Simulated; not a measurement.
# Pt3La, r2SCAN with spin-orbit coupling: a self-consistent calculation at fixed positions

Program: an electronic-structure code (development build), plane waves with its own PAW datasets. The cell is a known structure type with other elements put in, at an estimated volume. It was generated, and needn't be a real material.

## Input

Lengths are in Å, energies in eV and positions fractional. Keys for the starting density, mixing and convergence are left out.

```yaml
crystal:
  lattice:
    - [4.322764, 0.0, 0.0]
    - [0.0, 4.322764, 0.0]
    - [0.0, 0.0, 4.322764]
  atoms:
    - { symbol: Pt, position: [0.0, 0.5, 0.5] }
    - { symbol: Pt, position: [0.5, 0.0, 0.5] }
    - { symbol: Pt, position: [0.5, 0.5, 0.0] }
    - { symbol: La, position: [0.0, 0.0, 0.0] }
kpoints:
  mp_grid: { grid: [4, 4, 4], shift: [0.0, 0.0, 0.0] }
magnetization:
  noncollinear: true
  spin_orbit: true
scf:
  occupations: { method: fermi_dirac }
hamiltonian:
  pseudopotentials: { kind: paw_fr }
  xc: r2scan
basis:
  ecutwfc: 500
```

## Result

- Free energy: -43789.5275 eV per cell, -10947.3819 eV per atom (its zero depends on the PAW datasets)
- Energy extrapolated to zero smearing: -43789.4876 eV per cell
- Valence electrons: 65
- k-points at the start of the run: 10
- Spin: spinor wavefunctions, with every site's spin moment under 0.01 μB

Electrons near each atom are the smooth valence density's integral over a sphere (radii in Å: Pt 1.40, La 1.40). The spheres may overlap, only waves up to 11 Å⁻¹ are summed, and the values aren't ionic charges.

| Atom | Electrons |
|---|---|
| Pt 1 | 16.87 |
| Pt 2 | 16.87 |
| Pt 3 | 16.87 |
| La 4 | 8.32 |

Long-wave Fourier components of the smooth valence density, as its integral over the cell times exp(-iG·r), in electrons:

| h k l | d, Å | Re | Im |
|---|---|---|---|
| 0 0 1 | 4.323 | -7.53 | 0.00 |
| 0 1 0 | 4.323 | -7.53 | 0.00 |
| 1 0 0 | 4.323 | -7.53 | 0.00 |
| 0 1 1 | 3.057 | -6.95 | 0.00 |
| 0 1 -1 | 3.057 | -6.95 | 0.00 |
| 1 0 1 | 3.057 | -6.95 | 0.00 |
| 1 0 -1 | 3.057 | -6.95 | 0.00 |
| 1 1 0 | 3.057 | -6.95 | 0.00 |
| 1 -1 0 | 3.057 | -6.95 | 0.00 |
| 1 1 1 | 2.496 | 29.4 | 0.00 |
| 1 1 -1 | 2.496 | 29.4 | 0.00 |
| 1 -1 1 | 2.496 | 29.4 | 0.00 |
| 1 -1 -1 | 2.496 | 29.4 | 0.00 |
| 0 0 2 | 2.161 | 23.6 | 0.00 |

This state isn't known to be the ground state.
